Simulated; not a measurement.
# Rh3Hf, a composed functional: a self-consistent calculation at fixed positions

Program: an electronic-structure code (development build), plane waves with its own PAW datasets. The cell is strained, with displaced atoms. It was generated, and needn't be a real material.

## Input

Lengths are in Å, energies in eV and positions fractional. Keys for the starting density, mixing and convergence are left out.

```yaml
crystal:
  lattice:
    - [3.925008, 0.037647, -0.112667]
    - [0.037647, 3.930595, 0.010856]
    - [-0.112667, 0.010856, 3.975062]
  atoms:
    - { symbol: Rh, position: [0.911255, 0.433939, 0.448899] }
    - { symbol: Rh, position: [0.478937, 0.047906, 0.479883] }
    - { symbol: Rh, position: [0.493823, 0.525435, 0.034897] }
    - { symbol: Hf, position: [0.979273, 0.029347, 0.961359] }
kpoints:
  mp_grid: { grid: [3, 3, 3], shift: [0, 0, 0] }
magnetization:
  spin_polarized: false
scf:
  occupations: { method: gaussian, width: 0.0163 }
hamiltonian:
  pseudopotentials: { kind: paw }
  xc:
    exchange: pbe
    correlation: pbe
    exx: { coeff: 0.28, omega: 0.112 }
basis:
  ecutwfc: 420
```

## Result

The hybrid ran on the mesh above. Its free energy and density were then corrected to a 5×5×5 mesh, by adding the change that a PBE run showed between the two meshes.

- Free energy: -34937.7095 eV per cell, -8734.4274 eV per atom (its zero depends on the PAW datasets)
- Valence electrons: 77
- k-points at the start of the run: 14
- Spin: not polarised

Electrons near each atom are the smooth valence density's integral over a sphere (radii in Å: Rh 1.40, Hf 1.40). The spheres may overlap, only waves up to 11 Å⁻¹ are summed, and the values aren't ionic charges.

| Atom | Electrons |
|---|---|
| Rh 1 | 16.85 |
| Rh 2 | 16.65 |
| Rh 3 | 16.66 |
| Hf 4 | 24.15 |

Long-wave Fourier components of the smooth valence density, as its integral over the cell times exp(-iG·r), in electrons:

| h k l | d, Å | Re | Im |
|---|---|---|---|
| 0 0 1 | 3.970 | 7.14 | -3.66 |
| 0 1 0 | 3.930 | 7.57 | -10.7 |
| 1 0 0 | 3.920 | 5.20 | 7.20 |
| 1 0 -1 | 2.873 | 7.06 | -6.85 |
| 1 1 0 | 2.803 | 10.9 | -8.83 |
| 0 1 1 | 2.802 | 4.66 | 13.2 |
| 0 1 -1 | 2.784 | 5.79 | -2.33 |
| 1 -1 0 | 2.749 | 6.43 | 1.52 |
| 1 0 1 | 2.713 | 8.55 | 2.59 |
| 1 1 -1 | 2.330 | 36.2 | -0.75 |
| 1 -1 -1 | 2.308 | 37.2 | 5.29 |
| 1 1 1 | 2.251 | 30.9 | 7.17 |
| 1 -1 1 | 2.214 | 32.6 | 14.5 |
| 0 0 2 | 1.985 | 28.1 | 8.30 |

This state isn't known to be the ground state.
